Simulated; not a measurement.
# K2, r2SCAN0: a self-consistent calculation at fixed positions

Program: an electronic-structure code (development build), plane waves with its own PAW datasets. The cell is strained, with displaced atoms. It was generated, and needn't be a real material.

## Input

Lengths are in Å, energies in eV and positions fractional. Keys for the starting density, mixing and convergence are left out.

```yaml
crystal:
  lattice:
    - [-5.255157, -0.02075, 5.209991]
    - [2.677544, -2.693229, 2.665337]
    - [2.646674, 2.610737, 2.613715]
  atoms:
    - { symbol: K, position: [0.007536, 0.023819, 0.987375] }
    - { symbol: K, position: [0.513532, 0.524034, 0.447191] }
kpoints:
  mp_grid: { grid: [2, 3, 3], shift: [0, 0, 0] }
magnetization:
  spin_polarized: false
scf:
  occupations: { method: methfessel_paxton, width: 0.1175 }
hamiltonian:
  pseudopotentials: { kind: paw }
  xc: r2scan0
basis:
  ecutwfc: 500
```

## Result

The hybrid ran on the mesh above. Its free energy and density were then corrected to a 3×4×4 mesh, by adding the change that an r2SCAN run showed between the two meshes.

- Free energy: -3084.7996 eV per cell, -1542.3998 eV per atom (its zero depends on the PAW datasets)
- Valence electrons: 18
- k-points at the start of the run: 10
- Spin: not polarised

Electrons near each atom are the smooth valence density's integral over a sphere (radii in Å: K 1.40). The spheres may overlap, only waves up to 11 Å⁻¹ are summed, and the values aren't ionic charges.

| Atom | Electrons |
|---|---|
| K 1 | 7.80 |
| K 2 | 7.80 |

Long-wave Fourier components of the smooth valence density, as its integral over the cell times exp(-iG·r), in electrons:

| h k l | d, Å | Re | Im |
|---|---|---|---|
| 1 0 0 | 7.400 | 0.02 | 0.30 |
| 0 0 1 | 4.285 | 0.33 | -1.56 |
| 1 -1 0 | 3.767 | 11.8 | 1.00 |
| 1 1 0 | 3.765 | 11.6 | -2.54 |
| 0 1 1 | 3.748 | 11.7 | 0.65 |
| 1 0 -1 | 3.724 | 11.2 | -3.13 |
| 2 0 0 | 3.700 | 11.6 | -1.55 |
| 1 0 1 | 3.693 | 11.5 | 1.62 |
| 1 -1 -1 | 3.355 | 0.19 | 1.57 |
| 1 1 1 | 3.332 | -0.01 | -1.17 |
| 2 -1 0 | 2.825 | -0.01 | 0.35 |
| 2 1 0 | 2.825 | 0.10 | 0.35 |
| 2 0 -1 | 2.814 | 0.52 | 1.47 |
| 2 0 1 | 2.787 | 0.06 | -0.84 |

This state isn't known to be the ground state.
